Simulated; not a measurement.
# Sn4Pd4Ce4, r2SCAN: a self-consistent calculation at fixed positions

Program: an electronic-structure code (development build), plane waves with its own PAW datasets. The cell is a known structure type with other elements put in, at an estimated volume. It was generated, and needn't be a real material.

## Input

Lengths are in Å, energies in eV and positions fractional. Keys for the starting density, mixing and convergence are left out.

```yaml
crystal:
  lattice:
    - [7.311533, 0.0, 0.0]
    - [0.0, 4.644547, 0.0]
    - [0.0, 0.0, 7.987855]
  atoms:
    - { symbol: Sn, position: [0.301, 0.25, 0.41] }
    - { symbol: Sn, position: [0.199, 0.75, 0.91] }
    - { symbol: Sn, position: [0.801, 0.25, 0.09] }
    - { symbol: Sn, position: [0.699, 0.75, 0.59] }
    - { symbol: Pd, position: [0.199, 0.25, 0.09] }
    - { symbol: Pd, position: [0.301, 0.75, 0.59] }
    - { symbol: Pd, position: [0.699, 0.25, 0.41] }
    - { symbol: Pd, position: [0.801, 0.75, 0.91] }
    - { symbol: Ce, position: [0.0, 0.25, 0.7] }
    - { symbol: Ce, position: [0.5, 0.75, 0.2] }
    - { symbol: Ce, position: [0.5, 0.25, 0.8] }
    - { symbol: Ce, position: [0.0, 0.75, 0.3] }
kpoints:
  mp_grid: { grid: [3, 4, 3], shift: [0.0, 0.5, 0.5] }
magnetization:
  spin_polarized: false
scf:
  occupations: { method: cold, width: 0.2426 }
  lower_state_search: standard
hamiltonian:
  pseudopotentials: { kind: paw }
  xc: r2scan
basis:
  ecutwfc: 500
```

## Result

- Free energy: -78466.4175 eV per cell, -6538.8681 eV per atom (its zero depends on the PAW datasets)
- Energy extrapolated to zero smearing: -78466.4056 eV per cell
- Valence electrons: 176
- k-points at the start of the run: 8
- Spin: not polarised

Electrons near each atom are the smooth valence density's integral over a sphere (radii in Å: Sn 1.40, Pd 1.40, Ce 1.40). The spheres may overlap, only waves up to 11 Å⁻¹ are summed, and the values aren't ionic charges.

| Atom | Electrons |
|---|---|
| Sn 1 | 12.49 |
| Sn 2 | 12.49 |
| Sn 3 | 12.49 |
| Sn 4 | 12.49 |
| Pd 5 | 17.41 |
| Pd 6 | 17.41 |
| Pd 7 | 17.41 |
| Pd 8 | 17.41 |
| Ce 9 | 9.28 |
| Ce 10 | 9.28 |
| Ce 11 | 9.28 |
| Ce 12 | 9.28 |

Long-wave Fourier components of the smooth valence density, as its integral over the cell times exp(-iG·r), in electrons:

| h k l | d, Å | Re | Im |
|---|---|---|---|
| 1 0 1 | 5.393 | 18.3 | 0.00 |
| 1 0 -1 | 5.393 | 18.3 | 0.00 |
| 0 1 1 | 4.015 | -26.4 | 0.00 |
| 0 1 -1 | 4.015 | 26.4 | 0.00 |
| 0 0 2 | 3.994 | 19.4 | 0.00 |
| 2 0 0 | 3.656 | -49.3 | 0.00 |
| 1 1 1 | 3.519 | -12.1 | 0.00 |
| 1 1 -1 | 3.519 | -12.1 | 0.00 |
| 1 -1 1 | 3.519 | 12.1 | 0.00 |
| 1 -1 -1 | 3.519 | 12.1 | 0.00 |
| 1 0 2 | 3.505 | -13.0 | 0.00 |
| 1 0 -2 | 3.505 | 13.0 | 0.00 |
| 2 0 1 | 3.324 | -4.65 | 0.00 |
| 2 0 -1 | 3.324 | 4.65 | 0.00 |

This state isn't known to be the ground state.
